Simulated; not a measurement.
# Cu2F4, r2SCAN: a self-consistent calculation at fixed positions

Program: an electronic-structure code (development build), plane waves with its own PAW datasets. The cell is a known structure type with other elements put in, at an estimated volume. It was generated, and needn't be a real material.

## Input

Lengths are in Å, energies in eV and positions fractional. Keys for the starting density, mixing and convergence are left out.

```yaml
crystal:
  lattice:
    - [4.77774436, 0.0, 0.0]
    - [0.0, 4.77774436, 0.0]
    - [0.0, 0.0, 3.14065827]
  atoms:
    - { symbol: Cu, position: [0.0, 0.0, 0.0], spin: 1.0 }
    - { symbol: Cu, position: [0.5, 0.5, 0.5], spin: 1.0 }
    - { symbol: F, position: [0.304, 0.304, 0.0] }
    - { symbol: F, position: [0.696, 0.696, 0.0] }
    - { symbol: F, position: [0.804, 0.196, 0.5] }
    - { symbol: F, position: [0.196, 0.804, 0.5] }
kpoints:
  mp_grid: { grid: [4, 4, 6], shift: [0.0, 0.0, 0.5] }
magnetization:
  spin_polarized: true
scf:
  occupations: { method: fermi_dirac }
hamiltonian:
  pseudopotentials: { kind: paw }
  xc: r2scan
basis:
  ecutwfc: 500
```

## Result

- Free energy: -16500.4767 eV per cell, -2750.0795 eV per atom (its zero depends on the PAW datasets)
- Energy extrapolated to zero smearing: -16500.4300 eV per cell
- Valence electrons: 66
- k-points at the start of the run: 18
- Spin: collinear
- Total spin moment of the cell: about 2.0 μB

Electrons near each atom are the smooth valence density's integral over a sphere (radii in Å: Cu 1.40, F 0.96). The spheres may overlap, only waves up to 11 Å⁻¹ are summed, and the values aren't ionic charges. The spin moments are the program's own, from other spheres that don't overlap.

| Atom | Electrons | Spin moment, μB |
|---|---|---|
| Cu 1 | 18.48 | 0.77 |
| Cu 2 | 18.48 | 0.77 |
| F 3 | 6.74 | 0.12 |
| F 4 | 6.74 | 0.12 |
| F 5 | 6.74 | 0.12 |
| F 6 | 6.74 | 0.12 |

Long-wave Fourier components of the smooth valence density, as its integral over the cell times exp(-iG·r), in electrons:

| h k l | d, Å | Re | Im |
|---|---|---|---|
| 1 1 0 | 3.378 | 32.6 | 0.00 |
| 1 -1 0 | 3.378 | 32.6 | 0.00 |
| 0 1 1 | 2.624 | 20.3 | 0.00 |
| 0 1 -1 | 2.624 | 20.3 | 0.00 |
| 1 0 1 | 2.624 | 20.3 | 0.00 |
| 1 0 -1 | 2.624 | 20.3 | 0.00 |
| 0 2 0 | 2.389 | 11.1 | 0.00 |
| 2 0 0 | 2.389 | 11.1 | 0.00 |
| 1 1 1 | 2.300 | -16.3 | 0.00 |
| 1 1 -1 | 2.300 | -16.3 | 0.00 |
| 1 -1 1 | 2.300 | 16.3 | 0.00 |
| 1 -1 -1 | 2.300 | 16.3 | 0.00 |
| 1 2 0 | 2.137 | 10.1 | 0.00 |
| 1 -2 0 | 2.137 | -10.1 | 0.00 |

This state isn't known to be the ground state.
